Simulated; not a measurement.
# In, PBE: a self-consistent calculation at fixed positions

Program: an electronic-structure code (development build), plane waves with its own PAW datasets. The cell is a known structure type with other elements put in, at an estimated volume. It was generated, and needn't be a real material.

## Input

Lengths are in Å, energies in eV and positions fractional. Keys for the starting density, mixing and convergence are left out.

```yaml
crystal:
  lattice:
    - [0.0, 2.442438, 2.442438]
    - [2.442438, 0.0, 2.442438]
    - [2.442438, 2.442438, 0.0]
  atoms:
    - { symbol: In, position: [0.0, 0.0, 0.0] }
kpoints:
  mp_grid: { grid: [6, 6, 6], shift: [0.0, 0.0, 0.0] }
magnetization:
  spin_polarized: false
scf:
  occupations: { method: fermi_dirac }
  lower_state_search: "off"
hamiltonian:
  pseudopotentials: { kind: paw }
  xc: pbe
basis:
  ecutwfc: 420
```

## Result

- Free energy: -5597.8589 eV per cell, -5597.8589 eV per atom (its zero depends on the PAW datasets)
- Energy extrapolated to zero smearing: -5597.8473 eV per cell
- Valence electrons: 13
- k-points at the start of the run: 16
- Spin: not polarised

Electrons near each atom are the smooth valence density's integral over a sphere (radii in Å: In 1.40). The spheres may overlap, only waves up to 11 Å⁻¹ are summed, and the values aren't ionic charges.

| Atom | Electrons |
|---|---|
| In 1 | 11.32 |

Long-wave Fourier components of the smooth valence density, as its integral over the cell times exp(-iG·r), in electrons:

| h k l | d, Å | Re | Im |
|---|---|---|---|
| 0 0 1 | 2.820 | 7.10 | 0.00 |
| 0 1 0 | 2.820 | 7.10 | 0.00 |
| 1 0 0 | 2.820 | 7.10 | 0.00 |
| 1 1 1 | 2.820 | 7.10 | 0.00 |
| 0 1 1 | 2.442 | 6.12 | 0.00 |
| 1 0 1 | 2.442 | 6.12 | 0.00 |
| 1 1 0 | 2.442 | 6.12 | 0.00 |
| 0 1 -1 | 1.727 | 3.77 | 0.00 |
| 1 0 -1 | 1.727 | 3.77 | 0.00 |
| 1 1 2 | 1.727 | 3.77 | 0.00 |
| 1 2 1 | 1.727 | 3.77 | 0.00 |
| 1 -1 0 | 1.727 | 3.77 | 0.00 |
| 2 1 1 | 1.727 | 3.77 | 0.00 |
| 0 1 2 | 1.473 | 2.72 | 0.00 |

This state isn't known to be the ground state.
